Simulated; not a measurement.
# Cu2I2, PBE: a self-consistent calculation at fixed positions

Program: an electronic-structure code (development build), plane waves with its own PAW datasets. The cell is disordered. It was generated, and needn't be a real material.

## Input

Lengths are in Å, energies in eV and positions fractional. Keys for the starting density, mixing and convergence are left out.

```yaml
crystal:
  lattice:
    - [4.358423, 0.204802, -0.368815]
    - [-1.770569, 5.382864, 0.16424]
    - [-1.451434, 0.267151, 5.183531]
  atoms:
    - { symbol: Cu, position: [0.795821, 0.811275, 0.677901] }
    - { symbol: Cu, position: [0.479402, 0.789208, 0.094188] }
    - { symbol: I, position: [0.984117, 0.451305, 0.414221] }
    - { symbol: I, position: [0.208523, 0.244797, 0.018163] }
kpoints:
  mp_grid: { grid: [5, 4, 4], shift: [0.5, 0.0, 0.0] }
magnetization:
  spin_polarized: false
scf:
  occupations: { method: fermi_dirac, width: 0.0488 }
  lower_state_search: "off"
hamiltonian:
  pseudopotentials: { kind: paw }
  xc: pbe
basis:
  ecutwfc: 420
```

## Result

- Free energy: -28273.1212 eV per cell, -7068.2803 eV per atom (its zero depends on the PAW datasets)
- Energy extrapolated to zero smearing: -28273.1171 eV per cell
- Valence electrons: 72
- k-points at the start of the run: 42
- Spin: not polarised

Electrons near each atom are the smooth valence density's integral over a sphere (radii in Å: Cu 1.40, I 1.40). The spheres may overlap, only waves up to 11 Å⁻¹ are summed, and the values aren't ionic charges.

| Atom | Electrons |
|---|---|
| Cu 1 | 17.94 |
| Cu 2 | 17.96 |
| I 3 | 15.00 |
| I 4 | 15.02 |

Long-wave Fourier components of the smooth valence density, as its integral over the cell times exp(-iG·r), in electrons:

| h k l | d, Å | Re | Im |
|---|---|---|---|
| 0 1 0 | 5.446 | -2.35 | 14.3 |
| 0 0 1 | 5.042 | 8.56 | -2.83 |
| 1 0 0 | 3.996 | 4.08 | 2.66 |
| 0 1 1 | 3.842 | 3.05 | 6.53 |
| 1 0 -1 | 3.773 | -6.63 | -27.1 |
| 1 -1 0 | 3.648 | 9.78 | 21.0 |
| 1 -1 -1 | 3.594 | 1.16 | -9.73 |
| 0 1 -1 | 3.572 | 18.1 | -11.0 |
| 1 1 0 | 2.917 | -31.3 | -12.0 |
| 1 1 -1 | 2.768 | 19.8 | -11.4 |
| 1 0 1 | 2.735 | -32.3 | -10.7 |
| 0 2 0 | 2.723 | -23.9 | 20.9 |
| 1 -1 1 | 2.569 | 12.7 | 28.5 |
| 1 -2 -1 | 2.564 | -15.7 | 28.1 |

This state isn't known to be the ground state.
